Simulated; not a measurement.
# Br8Te2, r2SCAN: a self-consistent calculation at fixed positions

Program: an electronic-structure code (development build), plane waves with its own PAW datasets. The cell is a known structure type with other elements put in, then strained and with its atoms displaced. It was generated, and needn't be a real material.

## Input

Lengths are in Å, energies in eV and positions fractional. Keys for the starting density, mixing and convergence are left out.

```yaml
crystal:
  lattice:
    - [-4.495276, 4.485722, 4.024705]
    - [4.495354, -4.471531, 4.008902]
    - [4.533502, 4.509757, -4.008815]
  atoms:
    - { symbol: Br, position: [0.354618, 0.760918, 0.593559] }
    - { symbol: Br, position: [0.789534, 0.728594, 0.420878] }
    - { symbol: Br, position: [0.714888, 0.759053, 0.975644] }
    - { symbol: Br, position: [0.76501, 0.331887, 0.06404] }
    - { symbol: Br, position: [0.650876, 0.220271, 0.451439] }
    - { symbol: Br, position: [0.224194, 0.658572, 0.954062] }
    - { symbol: Br, position: [0.267578, 0.194622, 0.018858] }
    - { symbol: Br, position: [0.224594, 0.259789, 0.563387] }
    - { symbol: Te, position: [0.105959, 0.879188, 0.296162] }
    - { symbol: Te, position: [0.860783, 0.107087, 0.745271] }
kpoints:
  mp_grid: { grid: [3, 3, 3], shift: [0.0, 0.5, 0.0] }
magnetization:
  spin_polarized: false
scf:
  occupations: { method: fermi_dirac }
  lower_state_search: "off"
hamiltonian:
  pseudopotentials: { kind: paw }
  xc: r2scan
basis:
  ecutwfc: 500
```

## Result

- Free energy: -36333.6106 eV per cell, -3633.3611 eV per atom (its zero depends on the PAW datasets)
- Energy extrapolated to zero smearing: -36333.5909 eV per cell
- Valence electrons: 88
- k-points at the start of the run: 14
- Spin: not polarised

Electrons near each atom are the smooth valence density's integral over a sphere (radii in Å: Br 1.40, Te 1.40). The spheres may overlap, only waves up to 11 Å⁻¹ are summed, and the values aren't ionic charges.

| Atom | Electrons |
|---|---|
| Br 1 | 5.92 |
| Br 2 | 5.98 |
| Br 3 | 5.95 |
| Br 4 | 5.93 |
| Br 5 | 5.94 |
| Br 6 | 5.92 |
| Br 7 | 5.95 |
| Br 8 | 6.01 |
| Te 9 | 13.66 |
| Te 10 | 13.56 |

Long-wave Fourier components of the smooth valence density, as its integral over the cell times exp(-iG·r), in electrons:

| h k l | d, Å | Re | Im |
|---|---|---|---|
| 0 0 1 | 6.399 | -2.52 | 1.11 |
| 1 -1 0 | 6.346 | 3.20 | -0.97 |
| 1 0 0 | 6.002 | 14.3 | 1.91 |
| 1 0 -1 | 6.002 | 7.63 | 4.16 |
| 0 1 0 | 6.002 | 16.9 | 1.05 |
| 0 1 -1 | 5.981 | -19.1 | -2.46 |
| 1 -1 -1 | 4.514 | 27.3 | 4.53 |
| 1 -1 1 | 4.498 | -28.4 | 0.64 |
| 1 1 -1 | 4.017 | -3.31 | -3.04 |
| 0 1 1 | 3.618 | 5.49 | 0.04 |
| 1 0 1 | 3.614 | -7.34 | -0.85 |
| 1 0 -2 | 3.613 | -12.6 | -7.86 |
| 0 1 -2 | 3.604 | -5.41 | -4.79 |
| 2 -1 -1 | 3.598 | 8.16 | 6.68 |

This state isn't known to be the ground state.
